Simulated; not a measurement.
# Cl10N10Zr10, a composed functional: a self-consistent calculation at fixed positions

Program: an electronic-structure code (development build), plane waves with its own PAW datasets. The cell is a slab in vacuum. It was generated, and needn't be a real material.

## Input

Lengths are in Å, energies in eV and positions fractional. Keys for the starting density, mixing and convergence are left out.

```yaml
crystal:
  lattice:
    - [3.301928, 0.0, 0.0]
    - [-0.55645, -9.150208, 0.0]
    - [0.0, 0.0, 25.92807]
  atoms:
    - { symbol: Cl, position: [0.254629, 0.232226, 0.083928] }
    - { symbol: Cl, position: [0.229494, 0.039205, 0.231632] }
    - { symbol: Cl, position: [0.249798, 0.839652, 0.375213] }
    - { symbol: Cl, position: [0.223914, 0.654277, 0.522979] }
    - { symbol: Cl, position: [0.228301, 0.463463, 0.665113] }
    - { symbol: Cl, position: [0.749098, 0.583709, 0.057904] }
    - { symbol: Cl, position: [0.722076, 0.394231, 0.209221] }
    - { symbol: Cl, position: [0.716856, 0.198265, 0.351466] }
    - { symbol: Cl, position: [0.715382, 0.01289, 0.493762] }
    - { symbol: Cl, position: [0.703194, 0.805563, 0.644313] }
    - { symbol: "N", position: [0.262912, 0.920526, 0.030049] }
    - { symbol: "N", position: [0.238102, 0.731845, 0.178228] }
    - { symbol: "N", position: [0.219016, 0.535039, 0.321404] }
    - { symbol: "N", position: [0.218091, 0.341792, 0.466302] }
    - { symbol: "N", position: [0.2022, 0.15034, 0.611233] }
    - { symbol: "N", position: [0.719861, 0.885681, 0.113442] }
    - { symbol: "N", position: [0.748846, 0.694974, 0.258391] }
    - { symbol: "N", position: [0.726759, 0.503619, 0.405957] }
    - { symbol: "N", position: [0.730405, 0.309316, 0.551827] }
    - { symbol: "N", position: [0.721179, 0.122844, 0.696585] }
    - { symbol: Zr, position: [0.767538, 0.030583, 0.047543] }
    - { symbol: Zr, position: [0.734382, 0.83964, 0.197489] }
    - { symbol: Zr, position: [0.735401, 0.65427, 0.340234] }
    - { symbol: Zr, position: [0.690692, 0.462749, 0.487678] }
    - { symbol: Zr, position: [0.7077, 0.269022, 0.631398] }
    - { symbol: Zr, position: [0.229675, 0.775269, 0.095602] }
    - { symbol: Zr, position: [0.257849, 0.579105, 0.23953] }
    - { symbol: Zr, position: [0.221616, 0.398301, 0.383234] }
    - { symbol: Zr, position: [0.224464, 0.195407, 0.529342] }
    - { symbol: Zr, position: [0.196637, 0.006686, 0.678742] }
kpoints:
  mp_grid: { grid: [6, 2, 1], shift: [0.5, 0.5, 0.0] }
magnetization:
  spin_polarized: false
scf:
  occupations: { method: fermi_dirac, width: 0.0239 }
  lower_state_search: "off"
hamiltonian:
  pseudopotentials: { kind: paw }
  xc: { exchange: { rpw86: 0.6, rpbe: 0.4 }, correlation: pbe }
basis:
  ecutwfc: 420
```

## Result

- Free energy: -56924.7730 eV per cell, -1897.4924 eV per atom (its zero depends on the PAW datasets)
- Energy extrapolated to zero smearing: -56924.7730 eV per cell
- Valence electrons: 240
- k-points at the start of the run: 6
- Spin: not polarised

Electrons near each atom are the smooth valence density's integral over a sphere (radii in Å: Cl 1.28, N 1.02, Zr 1.40). The spheres may overlap, only waves up to 11 Å⁻¹ are summed, and the values aren't ionic charges.

| Atom | Electrons |
|---|---|
| Cl 1 | 6.25 |
| Cl 2 | 6.26 |
| Cl 3 | 6.29 |
| Cl 4 | 6.27 |
| Cl 5 | 6.28 |
| Cl 6 | 6.27 |
| Cl 7 | 6.32 |
| Cl 8 | 6.27 |
| Cl 9 | 6.31 |
| Cl 10 | 6.25 |
| N 11 | 5.06 |
| N 12 | 5.23 |
| N 13 | 5.21 |
| N 14 | 5.14 |
| N 15 | 5.12 |
| N 16 | 5.19 |
| N 17 | 5.22 |
| N 18 | 5.19 |
| N 19 | 5.17 |
| N 20 | 5.01 |
| Zr 21 | 10.47 |
| Zr 22 | 10.69 |
| Zr 23 | 10.54 |
| Zr 24 | 10.52 |
| Zr 25 | 10.55 |
| Zr 26 | 10.66 |
| Zr 27 | 10.68 |
| Zr 28 | 10.68 |
| Zr 29 | 10.59 |
| Zr 30 | 10.38 |

Long-wave Fourier components of the smooth valence density, as the integral over the cell of the density times exp(-iG·r), in electrons:

| h k l | d, Å | Re | Im |
|---|---|---|---|
| 0 0 1 | 25.928 | -52.5 | -60.8 |
| 0 0 2 | 12.964 | 7.28 | -53.0 |
| 0 1 0 | 9.150 | -5.13 | 1.62 |
| 0 0 3 | 8.643 | 19.6 | -10.4 |
| 0 1 1 | 8.629 | 67.2 | 60.2 |
| 0 1 -1 | 8.629 | -8.69 | 13.1 |
| 0 1 2 | 7.476 | 2.31 | -61.6 |
| 0 1 -2 | 7.476 | 3.81 | 11.3 |
| 0 0 4 | 6.482 | -6.43 | -3.11 |
| 0 1 3 | 6.283 | 12.0 | -11.1 |
| 0 1 -3 | 6.283 | 3.32 | 3.72 |
| 0 1 4 | 5.289 | -1.70 | -0.26 |
| 0 1 -4 | 5.289 | -0.69 | 0.18 |
| 0 0 5 | 5.186 | -12.6 | -30.0 |

This state isn't known to be the ground state.
